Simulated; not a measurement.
# Ga2Sb4S8Br2, r2SCAN: a self-consistent calculation at fixed positions

Program: an electronic-structure code (development build), plane waves with its own PAW datasets. The cell is a known structure type with other elements put in, at an estimated volume. It was generated, and needn't be a real material.

## Input

Lengths are in Å, energies in eV and positions fractional. Keys for the starting density, mixing and convergence are left out.

```yaml
crystal:
  lattice:
    - [0.0, 3.797442, 0.0]
    - [9.907033, -1.898721, 0.0]
    - [-4.33313, 1.898721, -10.002003]
  atoms:
    - { symbol: Ga, position: [0.33668, 0.10714, 0.43378] }
    - { symbol: Ga, position: [0.66332, 0.89286, 0.56622] }
    - { symbol: Sb, position: [0.04659, 0.31008, 0.2169] }
    - { symbol: Sb, position: [0.95341, 0.68992, 0.7831] }
    - { symbol: Sb, position: [0.70494, 0.31292, 0.90304] }
    - { symbol: Sb, position: [0.29506, 0.68708, 0.09696] }
    - { symbol: S, position: [0.2123, 0.0764, 0.6518] }
    - { symbol: S, position: [0.7877, 0.9236, 0.3482] }
    - { symbol: S, position: [0.3195, 0.5075, 0.8685] }
    - { symbol: S, position: [0.6805, 0.4925, 0.1315] }
    - { symbol: S, position: [0.1013, 0.1779, 0.9753] }
    - { symbol: S, position: [0.8987, 0.8221, 0.0247] }
    - { symbol: S, position: [0.4634, 0.139, 0.2122] }
    - { symbol: S, position: [0.5366, 0.861, 0.7878] }
    - { symbol: Br, position: [0.89602, 0.32676, 0.53472] }
    - { symbol: Br, position: [0.10398, 0.67324, 0.46528] }
kpoints:
  mp_grid: { grid: [5, 2, 2], shift: [0.0, 0.0, 0.5] }
magnetization:
  spin_polarized: false
scf:
  occupations: { method: gaussian, width: 0.0422 }
  lower_state_search: "off"
hamiltonian:
  pseudopotentials: { kind: paw }
  xc: r2scan
basis:
  ecutwfc: 500
```

## Result

- Free energy: -46416.4382 eV per cell, -2901.0274 eV per atom (its zero depends on the PAW datasets)
- Energy extrapolated to zero smearing: -46416.4382 eV per cell
- Valence electrons: 148
- k-points at the start of the run: 10
- Spin: not polarised

Electrons near each atom are the smooth valence density's integral over a sphere (radii in Å: Ga 1.40, Sb 1.40, S 1.32, Br 1.40). The spheres may overlap, only waves up to 11 Å⁻¹ are summed, and the values aren't ionic charges.

| Atom | Electrons |
|---|---|
| Ga 1 | 11.76 |
| Ga 2 | 11.76 |
| Sb 3 | 13.00 |
| Sb 4 | 13.00 |
| Sb 5 | 12.98 |
| Sb 6 | 12.98 |
| S 7 | 5.27 |
| S 8 | 5.27 |
| S 9 | 5.38 |
| S 10 | 5.38 |
| S 11 | 5.38 |
| S 12 | 5.38 |
| S 13 | 5.32 |
| S 14 | 5.32 |
| Br 15 | 6.06 |
| Br 16 | 6.06 |

Long-wave Fourier components of the smooth valence density, as its integral over the cell times exp(-iG·r), in electrons:

| h k l | d, Å | Re | Im |
|---|---|---|---|
| 0 0 1 | 10.002 | 8.21 | 0.00 |
| 0 1 0 | 9.091 | 3.03 | 0.00 |
| 0 1 -1 | 8.654 | -12.1 | 0.00 |
| 0 1 1 | 5.694 | -42.4 | 0.00 |
| 0 1 -2 | 5.376 | -4.12 | 0.00 |
| 0 0 2 | 5.001 | 7.48 | 0.00 |
| 0 2 -1 | 4.944 | -13.6 | 0.00 |
| 0 2 0 | 4.545 | -26.5 | 0.00 |
| 0 2 -2 | 4.327 | -0.20 | 0.00 |
| 0 1 2 | 3.791 | 21.2 | 0.00 |
| 1 0 0 | 3.709 | 7.38 | 0.00 |
| 1 -1 1 | 3.709 | 7.38 | 0.00 |
| 0 1 -3 | 3.631 | -17.6 | 0.00 |
| 0 2 1 | 3.630 | -20.8 | 0.00 |

This state isn't known to be the ground state.
